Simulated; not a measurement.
# ReBi, a composed functional: a self-consistent calculation at fixed positions

Program: an electronic-structure code (development build), plane waves with its own PAW datasets. The cell is a known structure type with other elements put in, at an estimated volume. It was generated, and needn't be a real material.

## Input

Lengths are in Å, energies in eV and positions fractional. Keys for the starting density, mixing and convergence are left out.

```yaml
crystal:
  lattice:
    - [0.0, 2.917718, 2.917718]
    - [2.917718, 0.0, 2.917718]
    - [2.917718, 2.917718, 0.0]
  atoms:
    - { symbol: Re, position: [0.5, 0.5, 0.5] }
    - { symbol: Bi, position: [0.0, 0.0, 0.0] }
kpoints:
  mp_grid: { grid: [5, 5, 5], shift: [0.0, 0.0, 0.0] }
magnetization:
  spin_polarized: false
scf:
  occupations: { method: fermi_dirac }
  lower_state_search: "off"
hamiltonian:
  pseudopotentials: { kind: paw }
  xc: { exchange: b88, correlation: pbe }
basis:
  ecutwfc: 420
```

## Result

- Free energy: -23343.4187 eV per cell, -11671.7093 eV per atom (its zero depends on the PAW datasets)
- Energy extrapolated to zero smearing: -23343.3365 eV per cell
- Valence electrons: 30
- k-points at the start of the run: 10
- Spin: not polarised

Electrons near each atom are the smooth valence density's integral over a sphere (radii in Å: Re 1.40, Bi 1.40). The spheres may overlap, only waves up to 11 Å⁻¹ are summed, and the values aren't ionic charges.

| Atom | Electrons |
|---|---|
| Re 1 | 13.36 |
| Bi 2 | 12.92 |

Long-wave Fourier components of the smooth valence density, as its integral over the cell times exp(-iG·r), in electrons:

| h k l | d, Å | Re | Im |
|---|---|---|---|
| 0 1 0 | 3.369 | -0.37 | 0.00 |
| 1 0 0 | 3.369 | -0.37 | 0.00 |
| 0 0 1 | 3.369 | -0.37 | 0.00 |
| 1 1 1 | 3.369 | -0.37 | 0.00 |
| 0 1 1 | 2.918 | 15.5 | 0.00 |
| 1 0 1 | 2.918 | 15.5 | 0.00 |
| 1 1 0 | 2.918 | 15.5 | 0.00 |
| 0 1 -1 | 2.063 | 9.49 | 0.00 |
| 1 0 -1 | 2.063 | 9.49 | 0.00 |
| 1 1 2 | 2.063 | 9.49 | 0.00 |
| 1 2 1 | 2.063 | 9.49 | 0.00 |
| 1 -1 0 | 2.063 | 9.49 | 0.00 |
| 2 1 1 | 2.063 | 9.49 | 0.00 |
| 0 1 2 | 1.760 | -0.17 | 0.00 |

This state isn't known to be the ground state.
